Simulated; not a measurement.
# Au5ZnS, a composed functional: a self-consistent calculation at fixed positions

Program: an electronic-structure code (development build), plane waves with its own PAW datasets. The cell is a known structure type with other elements put in, at an estimated volume, with no exact symmetry. It was generated, and needn't be a real material.

## Input

Lengths are in Å, energies in eV and positions fractional. Keys for the starting density, mixing and convergence are left out.

```yaml
crystal:
  lattice:
    - [4.2374576, -0.00951997, 0.03010642]
    - [-0.00951997, 4.13490069, -0.02487776]
    - [0.05287766, -0.04369389, 7.30131698]
  atoms:
    - { symbol: Au, position: [0.497879, 0.999506, 0.738685] }
    - { symbol: Au, position: [0.013629, 0.518767, 0.744319] }
    - { symbol: Au, position: [0.495718, 0.996092, 0.290975] }
    - { symbol: Au, position: [0.995025, 0.483518, 0.281398] }
    - { symbol: Au, position: [0.017177, 0.97755, 0.995669] }
    - { symbol: Zn, position: [0.478455, 0.487216, 0.999628] }
    - { symbol: S, position: [0.978549, 0.013544, 0.505086] }
kpoints:
  mp_grid: { grid: [4, 4, 3], shift: [0.0, 0.5, 0.0] }
magnetization:
  spin_polarized: false
scf:
  occupations: { method: gaussian, width: 0.0168 }
  lower_state_search: "off"
hamiltonian:
  pseudopotentials: { kind: paw }
  xc: { exchange: { rpbe: 0.69, slater: 0.31 }, correlation: pbe }
basis:
  ecutwfc: 420
```

## Result

- Free energy: -69389.0459 eV per cell, -9912.7208 eV per atom (its zero depends on the PAW datasets)
- Energy extrapolated to zero smearing: -69389.0455 eV per cell
- Valence electrons: 113
- k-points at the start of the run: 24
- Spin: not polarised

Electrons near each atom are the smooth valence density's integral over a sphere (radii in Å: Au 1.40, Zn 1.40, S 1.32). The spheres may overlap, only waves up to 11 Å⁻¹ are summed, and the values aren't ionic charges.

| Atom | Electrons |
|---|---|
| Au 1 | 17.80 |
| Au 2 | 17.84 |
| Au 3 | 17.75 |
| Au 4 | 17.77 |
| Au 5 | 17.85 |
| Zn 6 | 11.11 |
| S 7 | 5.29 |

Long-wave Fourier components of the smooth valence density, as its integral over the cell times exp(-iG·r), in electrons:

| h k l | d, Å | Re | Im |
|---|---|---|---|
| 0 0 1 | 7.300 | 13.6 | 1.51 |
| 1 0 0 | 4.237 | 8.68 | -3.79 |
| 0 1 0 | 4.135 | 8.63 | 1.56 |
| 1 0 1 | 3.688 | 3.77 | -2.86 |
| 0 0 2 | 3.650 | -25.1 | 9.58 |
| 1 0 -1 | 3.642 | 0.88 | -3.34 |
| 0 1 -1 | 3.616 | 2.33 | 0.93 |
| 0 1 1 | 3.579 | -3.08 | 2.18 |
| 1 -1 0 | 2.966 | -24.3 | -1.53 |
| 1 1 0 | 2.953 | -23.6 | 2.30 |
| 1 0 2 | 2.785 | 4.48 | -0.98 |
| 1 -1 1 | 2.766 | 23.5 | -2.99 |
| 0 1 -2 | 2.753 | 5.08 | -0.62 |
| 1 0 -2 | 2.746 | 4.30 | -0.95 |

This state isn't known to be the ground state.
